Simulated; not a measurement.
# I8Ni4, a composed functional +U: a self-consistent calculation at fixed positions

Program: an electronic-structure code (development build), plane waves with its own PAW datasets. The cell is a known structure type with other elements put in, at an estimated volume. It was generated, and needn't be a real material.

## Input

Lengths are in Å, energies in eV and positions fractional. Keys for the starting density, mixing and convergence are left out.

```yaml
crystal:
  lattice:
    - [6.628488, 0.0, 0.0]
    - [0.0, 8.520926, 0.0]
    - [-1.589024, 0.0, 6.618758]
  atoms:
    - { symbol: I, position: [0.017, 0.085, 0.269] }
    - { symbol: I, position: [0.983, 0.585, 0.231] }
    - { symbol: I, position: [0.983, 0.915, 0.731] }
    - { symbol: I, position: [0.017, 0.415, 0.769] }
    - { symbol: I, position: [0.54, 0.332, 0.263] }
    - { symbol: I, position: [0.46, 0.832, 0.237] }
    - { symbol: I, position: [0.46, 0.668, 0.737] }
    - { symbol: I, position: [0.54, 0.168, 0.763] }
    - { symbol: Ni, position: [0.236, 0.628, 0.997] }
    - { symbol: Ni, position: [0.764, 0.128, 0.503] }
    - { symbol: Ni, position: [0.764, 0.372, 0.003] }
    - { symbol: Ni, position: [0.236, 0.872, 0.497] }
kpoints:
  mp_grid: { grid: [3, 2, 3], shift: [0.0, 0.0, 0.5] }
magnetization:
  spin_polarized: false
scf:
  occupations: { method: gaussian, width: 0.0369 }
  lower_state_search: "off"
hamiltonian:
  pseudopotentials: { kind: paw }
  xc:
    exchange: { pbe: { weight: 1.0, kappa: 0.812, mu: 0.2315 } }
    correlation: lyp
  hubbard:
    projectors: all-electron-ortho-atomic
    sites: [{ species: Ni, l: d, u_eff: 4.01 }]
basis:
  ecutwfc: 420
```

## Result

- Free energy: -83533.9458 eV per cell, -6961.1622 eV per atom (its zero depends on the PAW datasets)
- Energy extrapolated to zero smearing: -83533.9458 eV per cell
- Valence electrons: 208
- k-points at the start of the run: 10
- Spin: not polarised

Electrons near each atom are the smooth valence density's integral over a sphere (radii in Å: I 1.40, Ni 1.38). The spheres may overlap, only waves up to 11 Å⁻¹ are summed, and the values aren't ionic charges.

| Atom | Electrons |
|---|---|
| I 1 | 15.09 |
| I 2 | 15.09 |
| I 3 | 15.09 |
| I 4 | 15.09 |
| I 5 | 15.11 |
| I 6 | 15.11 |
| I 7 | 15.11 |
| I 8 | 15.11 |
| Ni 9 | 17.46 |
| Ni 10 | 17.46 |
| Ni 11 | 17.46 |
| Ni 12 | 17.46 |

Eigenvalues of the Hubbard occupation matrices (for one spin):

- Ni 9 3d: 0.55 0.96 0.98 0.99 0.99
- Ni 10 3d: 0.55 0.96 0.98 0.99 0.99
- Ni 11 3d: 0.55 0.96 0.98 0.99 0.99
- Ni 12 3d: 0.55 0.96 0.98 0.99 0.99

Long-wave Fourier components of the smooth valence density, as the integral over the cell of the density times exp(-iG·r), in electrons:

| h k l | d, Å | Re | Im |
|---|---|---|---|
| 1 0 0 | 6.445 | 7.40 | 0.00 |
| 0 1 1 | 5.227 | -48.3 | 0.00 |
| 0 1 -1 | 5.227 | -48.3 | 0.00 |
| 1 1 0 | 5.140 | 55.3 | 0.00 |
| 1 -1 0 | 5.140 | -55.3 | 0.00 |
| 1 1 -1 | 4.484 | 0.71 | 0.00 |
| 1 -1 -1 | 4.484 | 0.71 | 0.00 |
| 0 2 0 | 4.261 | -4.01 | 0.00 |
| 1 1 1 | 3.737 | -21.3 | 0.00 |
| 1 -1 1 | 3.737 | -21.3 | 0.00 |
| 0 2 1 | 3.582 | 0.42 | 0.00 |
| 0 2 -1 | 3.582 | -0.42 | 0.00 |
| 1 2 0 | 3.554 | 44.7 | 0.00 |
| 1 -2 0 | 3.554 | 44.7 | 0.00 |

This state isn't known to be the ground state. Spin polarisation was switched off, and a magnetic state may lie much lower.
